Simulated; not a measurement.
# B4N8, a composed functional: a self-consistent calculation at fixed positions

Program: an electronic-structure code (development build), plane waves with its own PAW datasets. The cell is a known structure type with other elements put in, at an estimated volume. It was generated, and needn't be a real material.

## Input

Lengths are in Å, energies in eV and positions fractional. Keys for the starting density, mixing and convergence are left out.

```yaml
crystal:
  lattice:
    - [4.007012, 0.0, 0.0]
    - [0.0, 5.098679, 0.0]
    - [0.0, 0.0, 4.408983]
  atoms:
    - { symbol: B, position: [0.0, 0.375, 0.25] }
    - { symbol: B, position: [0.5, 0.125, 0.75] }
    - { symbol: B, position: [0.0, 0.625, 0.75] }
    - { symbol: B, position: [0.5, 0.875, 0.25] }
    - { symbol: "N", position: [0.245, 0.125, 0.083] }
    - { symbol: "N", position: [0.255, 0.375, 0.583] }
    - { symbol: "N", position: [0.745, 0.375, 0.917] }
    - { symbol: "N", position: [0.755, 0.125, 0.417] }
    - { symbol: "N", position: [0.755, 0.875, 0.917] }
    - { symbol: "N", position: [0.745, 0.625, 0.417] }
    - { symbol: "N", position: [0.255, 0.625, 0.083] }
    - { symbol: "N", position: [0.245, 0.875, 0.583] }
kpoints:
  mp_grid: { grid: [5, 4, 4], shift: [0.0, 0.5, 0.0] }
magnetization:
  spin_polarized: false
scf:
  occupations: { method: gaussian, width: 0.0499 }
  lower_state_search: "off"
hamiltonian:
  pseudopotentials: { kind: paw }
  xc: { exchange: r2scan, correlation: pbe }
basis:
  ecutwfc: 500
```

## Result

- Free energy: -3684.0510 eV per cell, -307.0043 eV per atom (its zero depends on the PAW datasets)
- Energy extrapolated to zero smearing: -3684.0473 eV per cell
- Valence electrons: 52
- k-points at the start of the run: 18
- Spin: not polarised

Electrons near each atom are the smooth valence density's integral over a sphere (radii in Å: B 1.15, N 1.02). The spheres may overlap, only waves up to 11 Å⁻¹ are summed, and the values aren't ionic charges.

| Atom | Electrons |
|---|---|
| B 1 | 3.23 |
| B 2 | 3.23 |
| B 3 | 3.23 |
| B 4 | 3.23 |
| N 5 | 4.66 |
| N 6 | 4.66 |
| N 7 | 4.66 |
| N 8 | 4.66 |
| N 9 | 4.66 |
| N 10 | 4.66 |
| N 11 | 4.66 |
| N 12 | 4.66 |

Long-wave Fourier components of the smooth valence density, as its integral over the cell times exp(-iG·r), in electrons:

| h k l | d, Å | Re | Im |
|---|---|---|---|
| 1 1 0 | 3.151 | -3.06 | 0.00 |
| 1 -1 0 | 3.151 | -3.06 | 0.00 |
| 1 1 1 | 2.563 | -2.82 | 0.00 |
| 1 1 -1 | 2.563 | 2.82 | 0.00 |
| 1 -1 1 | 2.563 | 2.82 | 0.00 |
| 1 -1 -1 | 2.563 | -2.82 | 0.00 |
| 0 2 0 | 2.549 | 0.03 | 0.00 |
| 0 2 1 | 2.207 | -6.86 | 0.00 |
| 0 2 -1 | 2.207 | 6.86 | 0.00 |
| 0 0 2 | 2.204 | 6.90 | 0.00 |
| 2 0 0 | 2.003 | -14.5 | 0.00 |
| 1 2 1 | 1.933 | -13.0 | 0.00 |
| 1 2 -1 | 1.933 | -13.0 | 0.00 |
| 1 -2 1 | 1.933 | 13.0 | 0.00 |

This state isn't known to be the ground state.
